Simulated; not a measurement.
# Rb4Se6, a composed functional: a self-consistent calculation at fixed positions

Program: an electronic-structure code (development build), plane waves with its own PAW datasets. The cell is strained, with displaced atoms. It was generated, and needn't be a real material.

## Input

Lengths are in Å, energies in eV and positions fractional. Keys for the starting density, mixing and convergence are left out.

```yaml
crystal:
  lattice:
    - [4.095244, 5.616713, 0.103514]
    - [3.9371, -5.502293, 0.037395]
    - [-0.143079, -0.048576, -8.181]
  atoms:
    - { symbol: Rb, position: [0.11937, 0.91212, 0.030419] }
    - { symbol: Rb, position: [0.917706, 0.094669, 0.543757] }
    - { symbol: Se, position: [0.789564, 0.234419, 0.020604] }
    - { symbol: Se, position: [0.210644, 0.808256, 0.489111] }
    - { symbol: Se, position: [0.057939, 0.383033, 0.188864] }
    - { symbol: Se, position: [0.934607, 0.590326, 0.680778] }
    - { symbol: Se, position: [0.594707, 0.921049, 0.183475] }
    - { symbol: Se, position: [0.375793, 0.05948, 0.679167] }
    - { symbol: Rb, position: [0.556939, 0.415881, 0.335322] }
    - { symbol: Rb, position: [0.425596, 0.571706, 0.836658] }
kpoints:
  mp_grid: { grid: [3, 3, 3], shift: [0.0, 0.0, 0.0] }
magnetization:
  spin_polarized: false
scf:
  occupations: { method: gaussian, width: 0.1123 }
  lower_state_search: "off"
hamiltonian:
  pseudopotentials: { kind: paw }
  xc: { exchange: r2scan, correlation: pbesol }
basis:
  ecutwfc: 500
```

## Result

- Free energy: -46052.0450 eV per cell, -4605.2045 eV per atom (its zero depends on the PAW datasets)
- Energy extrapolated to zero smearing: -46052.0450 eV per cell
- Valence electrons: 132
- k-points at the start of the run: 14
- Spin: not polarised

Electrons near each atom are the smooth valence density's integral over a sphere (radii in Å: Rb 1.40, Se 1.40). The spheres may overlap, only waves up to 11 Å⁻¹ are summed, and the values aren't ionic charges.

| Atom | Electrons |
|---|---|
| Rb 1 | 7.46 |
| Rb 2 | 7.47 |
| Se 3 | 15.04 |
| Se 4 | 14.96 |
| Se 5 | 15.13 |
| Se 6 | 14.92 |
| Se 7 | 14.94 |
| Se 8 | 15.10 |
| Rb 9 | 7.47 |
| Rb 10 | 7.46 |

Long-wave Fourier components of the smooth valence density, as the integral over the cell of the density times exp(-iG·r), in electrons:

| h k l | d, Å | Re | Im |
|---|---|---|---|
| 0 0 1 | 8.177 | -1.00 | -2.83 |
| 1 0 0 | 6.596 | 10.2 | -3.54 |
| 0 1 0 | 6.422 | 9.43 | -1.93 |
| 1 -1 0 | 5.558 | -38.2 | -3.16 |
| 1 0 -1 | 5.224 | -11.6 | 18.0 |
| 0 1 -1 | 5.104 | 6.28 | -17.0 |
| 1 0 1 | 5.048 | 8.22 | 20.7 |
| 0 1 1 | 4.999 | -12.2 | -18.7 |
| 1 -1 -1 | 4.620 | -34.3 | 23.1 |
| 1 -1 1 | 4.573 | 30.4 | 27.5 |
| 0 0 2 | 4.088 | -4.64 | -35.0 |
| 1 1 0 | 4.013 | -1.92 | -10.3 |
| 1 1 -1 | 3.653 | 0.82 | 0.00 |
| 1 1 1 | 3.554 | 0.56 | -2.55 |

This state isn't known to be the ground state.
